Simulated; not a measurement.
# Sb4As2S4, PBE: a self-consistent calculation at fixed positions

Program: an electronic-structure code (development build), plane waves with its own PAW datasets. The cell matches entry 9001702 of the Crystallography Open Database, at 1.006 times its volume per atom.

## Input

Lengths are in Å, energies in eV and positions fractional. Keys for the starting density, mixing and convergence are left out.

```yaml
crystal:
  lattice:
    - [0.0, 3.967102, 0.0]
    - [5.386, -1.983551, 0.0]
    - [-0.047257, 1.983551, -11.319758]
  atoms:
    - { symbol: Sb, position: [0.9548, 0.7341, 0.8245] }
    - { symbol: Sb, position: [0.0452, 0.2659, 0.1755] }
    - { symbol: Sb, position: [0.8119, 0.2259, 0.6021] }
    - { symbol: Sb, position: [0.1881, 0.7741, 0.3979] }
    - { symbol: As, position: [0.3942, 0.7728, 0.9844] }
    - { symbol: As, position: [0.6058, 0.2272, 0.0156] }
    - { symbol: S, position: [0.2114, 0.1852, 0.7624] }
    - { symbol: S, position: [0.7886, 0.8148, 0.2376] }
    - { symbol: S, position: [0.5937, 0.779, 0.5916] }
    - { symbol: S, position: [0.4063, 0.221, 0.4084] }
kpoints:
  mp_grid: { grid: [5, 4, 2], shift: [0.5, 0.5, 0.0] }
magnetization:
  spin_polarized: false
scf:
  occupations: { method: fermi_dirac }
  lower_state_search: "off"
hamiltonian:
  pseudopotentials: { kind: paw }
  xc: pbe
basis:
  ecutwfc: 420
```

## Result

- Free energy: -39259.9238 eV per cell, -3925.9924 eV per atom (its zero depends on the PAW datasets)
- Energy extrapolated to zero smearing: -39259.9205 eV per cell
- Valence electrons: 114
- k-points at the start of the run: 20
- Spin: not polarised

Electrons near each atom are the smooth valence density's integral over a sphere (radii in Å: Sb 1.40, As 1.40, S 1.32). The spheres may overlap, only waves up to 11 Å⁻¹ are summed, and the values aren't ionic charges.

| Atom | Electrons |
|---|---|
| Sb 1 | 13.00 |
| Sb 2 | 13.00 |
| Sb 3 | 12.93 |
| Sb 4 | 12.93 |
| As 5 | 13.98 |
| As 6 | 13.98 |
| S 7 | 5.27 |
| S 8 | 5.27 |
| S 9 | 5.29 |
| S 10 | 5.29 |

Long-wave Fourier components of the smooth valence density, as its integral over the cell times exp(-iG·r), in electrons:

| h k l | d, Å | Re | Im |
|---|---|---|---|
| 0 0 1 | 11.320 | 10.2 | 0.00 |
| 0 0 2 | 5.660 | 12.5 | 0.00 |
| 0 1 0 | 5.386 | 10.3 | 0.00 |
| 0 1 -1 | 4.871 | 4.82 | 0.00 |
| 0 1 1 | 4.856 | -7.65 | 0.00 |
| 0 1 -2 | 3.910 | 36.7 | 0.00 |
| 0 1 2 | 3.894 | -30.4 | 0.00 |
| 0 0 3 | 3.773 | 7.96 | 0.00 |
| 1 0 0 | 3.674 | 5.54 | 0.00 |
| 1 -1 1 | 3.674 | 5.54 | 0.00 |
| 1 0 1 | 3.672 | -20.5 | 0.00 |
| 1 -1 0 | 3.672 | -20.5 | 0.00 |
| 1 -1 2 | 3.341 | 0.04 | 0.00 |
| 1 0 -1 | 3.341 | 0.04 | 0.00 |

This state isn't known to be the ground state.
